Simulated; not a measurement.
# Sn2Ba2Zn2, r2SCAN: a self-consistent calculation at fixed positions

Program: an electronic-structure code (development build), plane waves with its own PAW datasets. The cell matches entry 1527804 of the Crystallography Open Database, at 0.984 times its volume per atom.

## Input

Lengths are in Å, energies in eV and positions fractional. Keys for the starting density, mixing and convergence are left out.

```yaml
crystal:
  lattice:
    - [2.336683, 4.04725, 0.0]
    - [-2.336683, 4.04725, 0.0]
    - [0.0, 0.0, 9.789305]
  atoms:
    - { symbol: Sn, position: [0.3333, 0.3334, 0.25] }
    - { symbol: Sn, position: [0.6666, 0.6667, 0.75] }
    - { symbol: Ba, position: [0.0, 0.0, 0.0] }
    - { symbol: Ba, position: [0.0, 0.0, 0.5] }
    - { symbol: Zn, position: [0.3333, 0.3334, 0.75] }
    - { symbol: Zn, position: [0.6666, 0.6667, 0.25] }
kpoints:
  mp_grid: { grid: [5, 5, 2], shift: [0.0, 0.0, 0.0] }
magnetization:
  spin_polarized: false
scf:
  occupations: { method: fermi_dirac, width: 0.0312 }
  lower_state_search: "off"
hamiltonian:
  pseudopotentials: { kind: paw }
  xc: r2scan
basis:
  ecutwfc: 500
```

## Result

- Free energy: -30661.2553 eV per cell, -5110.2092 eV per atom (its zero depends on the PAW datasets)
- Energy extrapolated to zero smearing: -30661.2517 eV per cell
- Valence electrons: 72
- k-points at the start of the run: 18
- Spin: not polarised

Electrons near each atom are the smooth valence density's integral over a sphere (radii in Å: Sn 1.40, Ba 1.40, Zn 1.40). The spheres may overlap, only waves up to 11 Å⁻¹ are summed, and the values aren't ionic charges.

| Atom | Electrons |
|---|---|
| Sn 1 | 12.41 |
| Sn 2 | 12.41 |
| Ba 3 | 7.38 |
| Ba 4 | 7.38 |
| Zn 5 | 11.20 |
| Zn 6 | 11.20 |

Long-wave Fourier components of the smooth valence density, as the integral over the cell of the density times exp(-iG·r), in electrons:

| h k l | d, Å | Re | Im |
|---|---|---|---|
| 0 0 2 | 4.895 | -30.5 | 0.00 |
| 0 1 0 | 4.047 | -9.48 | 0.01 |
| 1 0 0 | 4.047 | -9.48 | -0.01 |
| 1 1 0 | 4.047 | -9.47 | 0.00 |
| 0 1 1 | 3.740 | -0.62 | 0.00 |
| 0 1 -1 | 3.740 | 0.62 | 0.00 |
| 1 0 1 | 3.740 | -0.62 | 0.00 |
| 1 0 -1 | 3.740 | 0.62 | 0.00 |
| 1 1 1 | 3.740 | 0.62 | 0.00 |
| 1 1 -1 | 3.740 | -0.62 | 0.00 |
| 0 1 2 | 3.119 | 24.4 | -0.01 |
| 0 1 -2 | 3.119 | 24.4 | -0.01 |
| 1 0 2 | 3.119 | 24.4 | 0.01 |
| 1 0 -2 | 3.119 | 24.4 | 0.01 |

This state isn't known to be the ground state.
